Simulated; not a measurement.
# Ti2S2, PBE: a self-consistent calculation at fixed positions

Program: an electronic-structure code (development build), plane waves with its own PAW datasets. The cell is a known structure type with other elements put in, then strained and with its atoms displaced. It was generated, and needn't be a real material.

## Input

Lengths are in Å, energies in eV and positions fractional. Keys for the starting density, mixing and convergence are left out.

```yaml
crystal:
  lattice:
    - [3.375049, 0.000907, 0.006091]
    - [-1.686739, 2.936041, -0.003028]
    - [0.010646, 3.6e-05, 5.901176]
  atoms:
    - { symbol: Ti, position: [0.991904, 0.998509, 0.005984] }
    - { symbol: Ti, position: [0.049325, 0.986657, 0.48622] }
    - { symbol: S, position: [0.387662, 0.65812, 0.243465] }
    - { symbol: S, position: [0.703213, 0.373409, 0.763863] }
kpoints:
  mp_grid: { grid: [6, 6, 3], shift: [0.0, 0.0, 0.0] }
magnetization:
  spin_polarized: false
scf:
  occupations: { method: fermi_dirac }
  lower_state_search: "off"
hamiltonian:
  pseudopotentials: { kind: paw }
  xc: pbe
basis:
  ecutwfc: 420
```

## Result

- Free energy: -6808.6205 eV per cell, -1702.1551 eV per atom (its zero depends on the PAW datasets)
- Energy extrapolated to zero smearing: -6808.5692 eV per cell
- Valence electrons: 36
- k-points at the start of the run: 56
- Spin: not polarised

Electrons near each atom are the smooth valence density's integral over a sphere (radii in Å: Ti 1.40, S 1.32). The spheres may overlap, only waves up to 11 Å⁻¹ are summed, and the values aren't ionic charges.

| Atom | Electrons |
|---|---|
| Ti 1 | 11.43 |
| Ti 2 | 11.19 |
| S 3 | 5.79 |
| S 4 | 5.66 |

Long-wave Fourier components of the smooth valence density, as its integral over the cell times exp(-iG·r), in electrons:

| h k l | d, Å | Re | Im |
|---|---|---|---|
| 0 0 1 | 5.901 | 0.66 | -1.30 |
| 0 0 2 | 2.951 | 9.18 | 0.97 |
| 0 1 0 | 2.937 | 11.2 | 1.02 |
| 1 0 0 | 2.927 | 11.4 | -1.02 |
| 1 -1 0 | 2.926 | 12.3 | -2.17 |
| 0 1 1 | 2.629 | 3.07 | -1.70 |
| 0 1 -1 | 2.629 | -3.29 | 0.61 |
| 1 0 1 | 2.625 | -3.16 | 2.63 |
| 1 -1 1 | 2.624 | 3.99 | 1.23 |
| 1 0 -1 | 2.619 | 3.59 | 2.29 |
| 1 -1 -1 | 2.618 | -3.09 | 4.22 |
| 0 1 2 | 2.081 | 11.3 | 0.74 |
| 0 1 -2 | 2.081 | 11.1 | -0.08 |
| 1 0 2 | 2.081 | 10.9 | -1.06 |

This state isn't known to be the ground state.
